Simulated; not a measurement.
# O6V2Si2, a composed functional: a self-consistent calculation at fixed positions

Program: an electronic-structure code (development build), plane waves with its own PAW datasets. The cell is a known structure type with other elements put in, at an estimated volume. It was generated, and needn't be a real material.

## Input

Lengths are in Å, energies in eV and positions fractional. Keys for the starting density, mixing and convergence are left out.

```yaml
crystal:
  lattice:
    - [2.44946026, 4.24258844, 0.0]
    - [-2.44946026, 4.24258844, 0.0]
    - [0.0, -2.82838865, 5.2248255]
  atoms:
    - { symbol: O, position: [0.95163, 0.25, 0.75] }
    - { symbol: O, position: [0.54837, 0.95163, 0.75] }
    - { symbol: O, position: [0.25, 0.54837, 0.75] }
    - { symbol: O, position: [0.04837, 0.75, 0.25] }
    - { symbol: O, position: [0.45163, 0.04837, 0.25] }
    - { symbol: O, position: [0.75, 0.45163, 0.25] }
    - { symbol: V, position: [0.0, 0.0, 0.0] }
    - { symbol: V, position: [0.5, 0.5, 0.5] }
    - { symbol: Si, position: [0.25, 0.25, 0.75] }
    - { symbol: Si, position: [0.75, 0.75, 0.25] }
kpoints:
  mp_grid: { grid: [5, 5, 4], shift: [0.5, 0.5, 0.5] }
magnetization:
  spin_polarized: false
scf:
  occupations: { method: fermi_dirac }
  lower_state_search: "off"
hamiltonian:
  pseudopotentials: { kind: paw }
  xc: { exchange: { slater: 0.71, b88: 0.29 }, correlation: pbesol }
basis:
  ecutwfc: 420
```

## Result

- Free energy: -10275.8216 eV per cell, -1027.5822 eV per atom (its zero depends on the PAW datasets)
- Energy extrapolated to zero smearing: -10275.5361 eV per cell
- Valence electrons: 70
- k-points at the start of the run: 30
- Spin: not polarised

Electrons near each atom are the smooth valence density's integral over a sphere (radii in Å: O 0.95, V 1.40, Si 1.40). The spheres may overlap, only waves up to 11 Å⁻¹ are summed, and the values aren't ionic charges.

| Atom | Electrons |
|---|---|
| O 1 | 5.90 |
| O 2 | 5.90 |
| O 3 | 5.90 |
| O 4 | 5.90 |
| O 5 | 5.90 |
| O 6 | 5.90 |
| V 7 | 12.17 |
| V 8 | 12.17 |
| Si 9 | 8.69 |
| Si 10 | 8.69 |

Long-wave Fourier components of the smooth valence density, as its integral over the cell times exp(-iG·r), in electrons:

| h k l | d, Å | Re | Im |
|---|---|---|---|
| 1 0 -1 | 3.731 | 11.9 | 0.00 |
| 0 1 -1 | 3.731 | 11.9 | 0.00 |
| 1 1 0 | 3.731 | 11.9 | 0.00 |
| 1 0 1 | 2.879 | 21.5 | 0.00 |
| 0 1 1 | 2.879 | 21.5 | 0.00 |
| 1 1 -2 | 2.879 | 21.5 | 0.00 |
| 0 0 2 | 2.612 | -10.8 | 0.00 |
| 1 -1 0 | 2.450 | 4.03 | 0.00 |
| 2 1 -1 | 2.450 | 4.03 | 0.00 |
| 1 2 -1 | 2.450 | 4.03 | 0.00 |
| 1 -1 1 | 2.218 | -17.1 | 0.00 |
| 1 -1 -1 | 2.218 | 17.1 | 0.00 |
| 2 1 0 | 2.218 | 17.1 | 0.00 |
| 2 1 -2 | 2.218 | -17.1 | 0.00 |

This state isn't known to be the ground state.
